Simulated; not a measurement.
# CePb3, a composed functional: a self-consistent calculation at fixed positions

Program: an electronic-structure code (development build), plane waves with its own PAW datasets. The cell matches entry 1525520 of the Crystallography Open Database, at 1.014 times its volume per atom.

## Input

Lengths are in Å, energies in eV and positions fractional. Keys for the starting density, mixing and convergence are left out.

```yaml
crystal:
  lattice:
    - [4.895899, 0.0, 0.0]
    - [0.0, 4.895899, 0.0]
    - [0.0, 0.0, 4.895899]
  atoms:
    - { symbol: Ce, position: [0.0, 0.0, 0.0] }
    - { symbol: Pb, position: [0.0, 0.5, 0.5] }
    - { symbol: Pb, position: [0.5, 0.0, 0.5] }
    - { symbol: Pb, position: [0.5, 0.5, 0.0] }
kpoints:
  mp_grid: { grid: [4, 4, 4], shift: [0.5, 0.5, 0.5] }
magnetization:
  spin_polarized: false
scf:
  occupations: { method: fermi_dirac }
  lower_state_search: standard
hamiltonian:
  pseudopotentials: { kind: paw }
  xc: { exchange: r2scan, correlation: pbe }
basis:
  ecutwfc: 500
```

## Result

- Free energy: -42347.8063 eV per cell, -10586.9516 eV per atom (its zero depends on the PAW datasets)
- Energy extrapolated to zero smearing: -42347.6950 eV per cell
- Valence electrons: 54
- k-points at the start of the run: 4
- Spin: not polarised

Electrons near each atom are the smooth valence density's integral over a sphere (radii in Å: Ce 1.40, Pb 1.40). The spheres may overlap, only waves up to 11 Å⁻¹ are summed, and the values aren't ionic charges.

| Atom | Electrons |
|---|---|
| Ce 1 | 9.28 |
| Pb 2 | 12.05 |
| Pb 3 | 12.05 |
| Pb 4 | 12.05 |

Long-wave Fourier components of the smooth valence density, as its integral over the cell times exp(-iG·r), in electrons:

| h k l | d, Å | Re | Im |
|---|---|---|---|
| 0 0 1 | 4.896 | -2.76 | 0.00 |
| 0 1 0 | 4.896 | -2.76 | 0.00 |
| 1 0 0 | 4.896 | -2.76 | 0.00 |
| 0 1 1 | 3.462 | -3.06 | 0.00 |
| 0 1 -1 | 3.462 | -3.06 | 0.00 |
| 1 0 1 | 3.462 | -3.06 | 0.00 |
| 1 0 -1 | 3.462 | -3.06 | 0.00 |
| 1 1 0 | 3.462 | -3.06 | 0.00 |
| 1 -1 0 | 3.462 | -3.06 | 0.00 |
| 1 1 1 | 2.827 | 25.1 | 0.00 |
| 1 1 -1 | 2.827 | 25.1 | 0.00 |
| 1 -1 1 | 2.827 | 25.1 | 0.00 |
| 1 -1 -1 | 2.827 | 25.1 | 0.00 |
| 0 0 2 | 2.448 | 20.5 | 0.00 |

This state isn't known to be the ground state.
